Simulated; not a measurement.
# GaAg, a composed functional: a self-consistent calculation at fixed positions

Program: an electronic-structure code (development build), plane waves with its own PAW datasets. The cell is a slab in vacuum. It was generated, and needn't be a real material.

## Input

Lengths are in Å, energies in eV and positions fractional. Keys for the starting density, mixing and convergence are left out.

```yaml
crystal:
  lattice:
    - [4.503117, 0.0, 0.0]
    - [-0.000238, -3.183399, 0.0]
    - [0.0, 0.0, 11.350237]
  atoms:
    - { symbol: Ga, position: [0.778795, 0.54759, 0.094402] }
    - { symbol: Ag, position: [0.2962, 0.960274, 0.086683] }
kpoints:
  mp_grid: { grid: [4, 6, 1], shift: [0.5, 0.5, 0.0] }
magnetization:
  spin_polarized: false
scf:
  occupations: { method: fermi_dirac, width: 0.054 }
  lower_state_search: "off"
hamiltonian:
  pseudopotentials: { kind: paw }
  xc:
    exchange: { pbe: { weight: 1.0, kappa: 0.528, mu: 0.1994 } }
    correlation: pbesol
basis:
  ecutwfc: 420
```

## Result

- Free energy: -11351.1374 eV per cell, -5675.5687 eV per atom (its zero depends on the PAW datasets)
- Energy extrapolated to zero smearing: -11351.1324 eV per cell
- Valence electrons: 32
- k-points at the start of the run: 12
- Spin: not polarised

Electrons near each atom are the smooth valence density's integral over a sphere (radii in Å: Ga 1.40, Ag 1.40). The spheres may overlap, only waves up to 11 Å⁻¹ are summed, and the values aren't ionic charges.

| Atom | Electrons |
|---|---|
| Ga 1 | 11.78 |
| Ag 2 | 17.99 |

Long-wave Fourier components of the smooth valence density, as its integral over the cell times exp(-iG·r), in electrons:

| h k l | d, Å | Re | Im |
|---|---|---|---|
| 0 0 1 | 11.350 | 26.2 | -16.6 |
| 0 0 2 | 5.675 | 12.1 | -25.5 |
| 1 0 0 | 4.503 | -2.55 | -4.46 |
| 1 0 1 | 4.186 | -3.96 | -2.71 |
| 1 0 -1 | 4.186 | -0.36 | -5.12 |
| 0 0 3 | 3.783 | -3.03 | -24.5 |
| 1 0 2 | 3.527 | -4.12 | -0.66 |
| 1 0 -2 | 3.527 | 1.74 | -4.49 |
| 0 1 0 | 3.183 | 3.87 | 6.00 |
| 0 1 1 | 3.065 | 6.54 | 3.38 |
| 0 1 -1 | 3.065 | 0.24 | 6.51 |
| 1 0 3 | 2.897 | -3.26 | 0.88 |
| 1 0 -3 | 2.897 | 3.04 | -3.02 |
| 0 0 4 | 2.838 | -13.3 | -16.2 |

This state isn't known to be the ground state.
